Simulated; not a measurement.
# Ga7Mn2P2, r2SCAN: a self-consistent calculation at fixed positions

Program: an electronic-structure code (development build), plane waves with its own PAW datasets. The cell is a known structure type with other elements put in, at an estimated volume. It was generated, and needn't be a real material.

## Input

Lengths are in Å, energies in eV and positions fractional. Keys for the starting density, mixing and convergence are left out.

```yaml
crystal:
  lattice:
    - [3.921404, 5.074758, 0.0]
    - [3.921404, -5.074758, 0.0]
    - [1.177025, 0.0, -5.239918]
  atoms:
    - { symbol: Ga, position: [0.0, 0.0, 0.0] }
    - { symbol: Ga, position: [0.388, 0.078, 0.292] }
    - { symbol: Ga, position: [0.922, 0.612, 0.708] }
    - { symbol: Ga, position: [0.612, 0.922, 0.708] }
    - { symbol: Ga, position: [0.078, 0.388, 0.292] }
    - { symbol: Mn, position: [0.307, 0.693, 0.5] }
    - { symbol: Mn, position: [0.693, 0.307, 0.5] }
    - { symbol: P, position: [0.21, 0.21, 0.108] }
    - { symbol: P, position: [0.79, 0.79, 0.892] }
    - { symbol: Ga, position: [0.392, 0.392, 0.767] }
    - { symbol: Ga, position: [0.608, 0.608, 0.233] }
kpoints:
  mp_grid: { grid: [3, 3, 4], shift: [0.5, 0.5, 0.5] }
magnetization:
  spin_polarized: false
scf:
  occupations: { method: fermi_dirac }
  lower_state_search: "off"
hamiltonian:
  pseudopotentials: { kind: paw }
  xc: r2scan
basis:
  ecutwfc: 500
```

## Result

- Free energy: -35840.0304 eV per cell, -3258.1846 eV per atom (its zero depends on the PAW datasets)
- Energy extrapolated to zero smearing: -35839.8789 eV per cell
- Valence electrons: 131
- k-points at the start of the run: 12
- Spin: not polarised

Electrons near each atom are the smooth valence density's integral over a sphere (radii in Å: Ga 1.40, Mn 1.40, P 1.39). The spheres may overlap, only waves up to 11 Å⁻¹ are summed, and the values aren't ionic charges.

| Atom | Electrons |
|---|---|
| Ga 1 | 13.12 |
| Ga 2 | 12.58 |
| Ga 3 | 12.58 |
| Ga 4 | 12.58 |
| Ga 5 | 12.58 |
| Mn 6 | 14.54 |
| Mn 7 | 14.54 |
| P 8 | 6.58 |
| P 9 | 6.58 |
| Ga 10 | 12.37 |
| Ga 11 | 12.37 |

Long-wave Fourier components of the smooth valence density, as its integral over the cell times exp(-iG·r), in electrons:

| h k l | d, Å | Re | Im |
|---|---|---|---|
| 0 1 0 | 6.110 | -11.4 | 0.00 |
| 1 0 0 | 6.110 | -11.4 | 0.00 |
| 0 0 1 | 5.240 | -19.0 | 0.00 |
| 1 -1 0 | 5.075 | 4.24 | 0.00 |
| 0 1 1 | 4.374 | 4.65 | 0.00 |
| 1 0 1 | 4.374 | 4.65 | 0.00 |
| 1 1 0 | 3.826 | -6.37 | 0.00 |
| 0 1 -1 | 3.673 | 29.2 | 0.00 |
| 1 0 -1 | 3.673 | 29.2 | 0.00 |
| 1 -1 1 | 3.645 | 37.3 | 0.00 |
| 1 -1 -1 | 3.645 | 37.3 | 0.00 |
| 1 1 1 | 3.474 | -34.4 | 0.00 |
| 1 -2 0 | 3.094 | 10.8 | 0.00 |
| 2 -1 0 | 3.094 | 10.8 | 0.00 |

This state isn't known to be the ground state.
